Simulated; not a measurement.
# Ni3Pb2S2, LDA: a self-consistent calculation at fixed positions

Program: an electronic-structure code (development build), plane waves with its own PAW datasets. The cell is a crystal's, with a point defect. It was generated, and needn't be a real material.

## Input

Lengths are in Å, energies in eV and positions fractional. Keys for the starting density, mixing and convergence are left out.

```yaml
crystal:
  lattice:
    - [2.650892, 4.621228, 0.096173]
    - [-2.781956, 4.696898, 0.073117]
    - [0.063235, -3.023176, 4.523978]
  atoms:
    - { symbol: Ni, position: [0.003191, 0.002988, 0.505717], spin: 2, spin_axis: [0.29314, -0.13729, 0.94616] }
    - { symbol: Ni, position: [0.509415, 0.001218, 0.513607], spin: 2, spin_axis: [0.18128, 0.75624, -0.62868] }
    - { symbol: Pb, position: [0.021037, 0.48939, 0.494908] }
    - { symbol: S, position: [0.292075, 0.291229, 0.843603] }
    - { symbol: S, position: [0.720495, 0.705397, 0.139502] }
    - { symbol: Pb, position: [0.506333, 0.480867, 0.490457] }
    - { symbol: Ni, position: [0.993871, 0.006884, 0.99582], spin: 2, spin_axis: [0.29314, -0.13729, 0.94616] }
kpoints:
  mp_grid: { grid: [4, 4, 4], shift: [0.5, 0.0, 0.5] }
magnetization:
  noncollinear: true
  spin_orbit: false
scf:
  occupations: { method: fermi_dirac, width: 0.0164 }
hamiltonian:
  pseudopotentials: { kind: paw }
  xc: lda
basis:
  ecutwfc: 420
```

## Result

- Free energy: -42258.7866 eV per cell, -6036.9695 eV per atom (its zero depends on the PAW datasets)
- Energy extrapolated to zero smearing: -42258.7837 eV per cell
- Valence electrons: 94
- k-points at the start of the run: 32
- Spin: spinor wavefunctions
- Total spin moment of the cell: about (0.1, -0.1, 0.3) μB

Electrons near each atom are the smooth valence density's integral over a sphere (radii in Å: Ni 1.38, Pb 1.40, S 1.32). The spheres may overlap, only waves up to 11 Å⁻¹ are summed, and the values aren't ionic charges. The spin moments are the program's own, under a smooth weight round each atom that overlaps its neighbours', so an atom can show some of a neighbour's spin and they needn't add up to the total.

| Atom | Electrons | Spin moment (x, y, z), μB |
|---|---|---|
| Ni 1 | 17.88 | 0.01, 0.00, 0.02 |
| Ni 2 | 18.07 | 0.00, 0.00, 0.01 |
| Pb 3 | 12.80 | 0.00, 0.00, 0.01 |
| S 4 | 5.68 | 0.00, 0.00, 0.01 |
| S 5 | 5.47 | 0.00, 0.00, 0.01 |
| Pb 6 | 12.30 | 0.00, 0.00, 0.00 |
| Ni 7 | 17.26 | 0.06, -0.03, 0.19 |

Long-wave Fourier components of the smooth valence density, as its integral over the cell times exp(-iG·r), in electrons:

| h k l | d, Å | Re | Im |
|---|---|---|---|
| 0 0 1 | 4.578 | -31.4 | 1.65 |
| 0 1 0 | 4.504 | 24.7 | -3.03 |
| 1 0 0 | 4.426 | 13.8 | 0.36 |
| 1 1 -1 | 4.361 | 14.4 | -1.24 |
| 1 1 0 | 3.920 | 8.75 | 1.90 |
| 0 1 -1 | 3.888 | -3.25 | -1.31 |
| 1 0 -1 | 3.796 | 8.66 | 1.53 |
| 0 1 1 | 2.797 | 3.41 | 3.87 |
| 1 0 1 | 2.794 | 16.0 | 0.57 |
| 1 2 -1 | 2.728 | 17.1 | 0.28 |
| 1 1 -2 | 2.716 | 16.1 | -1.48 |
| 1 -1 0 | 2.716 | 17.1 | 1.77 |
| 2 1 -1 | 2.663 | 4.12 | -1.22 |
| 1 1 1 | 2.404 | 9.01 | -1.77 |

This state isn't known to be the ground state.
